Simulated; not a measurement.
# BaTbCo2O5, BLYP +U: a self-consistent calculation at fixed positions

Program: an electronic-structure code (development build), plane waves with its own PAW datasets. The cell is a known structure type with other elements put in, then strained and with its atoms displaced. It was generated, and needn't be a real material.

## Input

Lengths are in Å, energies in eV and positions fractional. Keys for the starting density, mixing and convergence are left out.

```yaml
crystal:
  lattice:
    - [3.976623, 0.030483, 0.00203]
    - [0.030483, 3.969241, 0.046442]
    - [0.003913, 0.089518, 7.554004]
  atoms:
    - { symbol: Ba, position: [0.990303, 0.978954, 0.012835], spin: 0.0 }
    - { symbol: Tb, position: [0.03249, 0.985913, 0.506551], spin: 6.0 }
    - { symbol: Co, position: [0.517131, 0.508194, 0.263842], spin: -3.0 }
    - { symbol: Co, position: [0.507393, 0.485142, 0.726124], spin: 3.0 }
    - { symbol: O, position: [0.456143, 0.529193, 0.999855], spin: 0.0 }
    - { symbol: O, position: [0.99924, 0.504821, 0.324605], spin: 0.0 }
    - { symbol: O, position: [0.465636, 0.977752, 0.326794], spin: 0.0 }
    - { symbol: O, position: [0.994094, 0.453553, 0.704251], spin: 0.0 }
    - { symbol: O, position: [0.469784, 0.972074, 0.710013], spin: 0.0 }
kpoints:
  mp_grid: { grid: [5, 5, 3], shift: [0.0, 0.5, 0.0] }
magnetization:
  spin_polarized: true
scf:
  occupations: { method: fermi_dirac }
hamiltonian:
  pseudopotentials: { kind: paw }
  xc: blyp
  hubbard:
    projectors: all-electron-ortho-atomic
    sites:
      - { species: Co, l: d, u: 7.05, j: 0.94 }
      - { species: Tb, l: f, u: 3.71, j: 0.62 }
    double_counting: amf
basis:
  ecutwfc: 420
```

## Result

- Free energy: -29065.8509 eV per cell, -3229.5390 eV per atom (its zero depends on the PAW datasets)
- Energy extrapolated to zero smearing: -29065.8267 eV per cell
- Valence electrons: 93
- k-points at the start of the run: 38
- Spin: collinear
- Total spin moment of the cell: about -0.1 μB

Electrons near each atom are the smooth valence density's integral over a sphere (radii in Å: Ba 1.40, Tb 1.40, Co 1.39, O 0.95). The spheres may overlap, only waves up to 11 Å⁻¹ are summed, and the values aren't ionic charges. The spin moments are the program's own, from other spheres that don't overlap.

| Atom | Electrons | Spin moment, μB |
|---|---|---|
| Ba 1 | 7.39 | 0.00 |
| Tb 2 | 16.79 | 0.00 |
| Co 3 | 16.63 | -0.61 |
| Co 4 | 16.68 | 0.56 |
| O 5 | 5.69 | 0.04 |
| O 6 | 5.71 | 0.07 |
| O 7 | 5.73 | 0.06 |
| O 8 | 5.70 | -0.08 |
| O 9 | 5.71 | -0.09 |

Long-wave Fourier components of the smooth valence density, as its integral over the cell times exp(-iG·r), in electrons:

| h k l | d, Å | Re | Im |
|---|---|---|---|
| 0 0 1 | 7.552 | -15.2 | 0.81 |
| 1 0 0 | 3.976 | -13.7 | -3.66 |
| 0 1 0 | 3.968 | -13.8 | 2.59 |
| 0 0 2 | 3.776 | -17.8 | -0.47 |
| 0 1 1 | 3.547 | -6.99 | 0.84 |
| 1 0 1 | 3.519 | -9.35 | 2.06 |
| 1 0 -1 | 3.517 | -10.8 | 1.82 |
| 0 1 -1 | 3.479 | -13.3 | -0.34 |
| 1 1 0 | 2.830 | 25.4 | -6.06 |
| 1 -1 0 | 2.788 | 23.7 | -3.19 |
| 0 1 2 | 2.768 | 31.0 | 2.88 |
| 1 0 2 | 2.739 | 32.2 | -3.99 |
| 1 0 -2 | 2.737 | 31.7 | -3.67 |
| 0 1 -2 | 2.704 | 32.8 | 2.15 |

This state isn't known to be the ground state. An open f shell has many self-consistent states, and a run often ends in a higher one.
